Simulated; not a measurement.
# Os2B4, a composed functional: a self-consistent calculation at fixed positions

Program: an electronic-structure code (development build), plane waves with its own PAW datasets. The cell is strained, with displaced atoms. It was generated, and needn't be a real material.

## Input

Lengths are in Å, energies in eV and positions fractional. Keys for the starting density, mixing and convergence are left out.

```yaml
crystal:
  lattice:
    - [4.556951, 0.134504, 0.058351]
    - [0.082471, 2.793892, -0.05608]
    - [0.050777, -0.07959, 4.039413]
  atoms:
    - { symbol: Os, position: [0.976322, 0.03446, 0.121575], spin: 2.0 }
    - { symbol: Os, position: [0.527495, 0.522939, 0.921284], spin: 2.0 }
    - { symbol: B, position: [0.796631, 0.048134, 0.672205] }
    - { symbol: B, position: [0.214927, 0.992724, 0.618091] }
    - { symbol: B, position: [0.294054, 0.507365, 0.377849] }
    - { symbol: B, position: [0.675005, 0.49843, 0.371133] }
kpoints:
  mp_grid: { grid: [2, 4, 3], shift: [0, 0, 0] }
magnetization:
  spin_polarized: true
scf:
  occupations: { method: fermi_dirac }
hamiltonian:
  pseudopotentials: { kind: paw }
  xc:
    exchange: hjs_pbesol
    correlation: pbesol
    exx: { coeff: 0.24, omega: 0.155 }
basis:
  ecutwfc: 420
```

## Result

The hybrid ran on the mesh above. Its free energy and density were then corrected to a 4×6×5 mesh, by adding the change that a PBEsol run showed between the two meshes.

- Free energy: -23184.6937 eV per cell, -3864.1156 eV per atom (its zero depends on the PAW datasets)
- Valence electrons: 44
- k-points at the start of the run: 14
- Spin: collinear, with every site's spin moment under 0.01 μB

Electrons near each atom are the smooth valence density's integral over a sphere (radii in Å: Os 1.40, B 1.15). The spheres may overlap, only waves up to 11 Å⁻¹ are summed, and the values aren't ionic charges.

| Atom | Electrons |
|---|---|
| Os 1 | 15.67 |
| Os 2 | 15.83 |
| B 3 | 3.64 |
| B 4 | 3.36 |
| B 5 | 3.63 |
| B 6 | 3.71 |

Long-wave Fourier components of the smooth valence density, as the integral over the cell of the density times exp(-iG·r), in electrons:

| h k l | d, Å | Re | Im |
|---|---|---|---|
| 1 0 0 | 4.550 | -0.41 | 3.75 |
| 0 0 1 | 4.036 | 13.4 | -2.25 |
| 1 0 1 | 3.061 | -1.25 | -6.29 |
| 1 0 -1 | 2.979 | -0.97 | 12.0 |
| 0 1 0 | 2.788 | -0.24 | -0.89 |
| 1 1 0 | 2.443 | 15.4 | -2.74 |
| 0 1 -1 | 2.339 | 0.33 | 4.92 |
| 1 -1 0 | 2.317 | 13.2 | 2.23 |
| 2 0 0 | 2.275 | 9.52 | -0.42 |
| 0 1 1 | 2.252 | -2.01 | -5.05 |
| 1 1 -1 | 2.110 | 7.55 | -0.37 |
| 1 1 1 | 2.071 | 8.26 | -2.85 |
| 1 -1 1 | 2.052 | 9.28 | 0.16 |
| 0 0 2 | 2.018 | 2.63 | -0.63 |

This state isn't known to be the ground state.
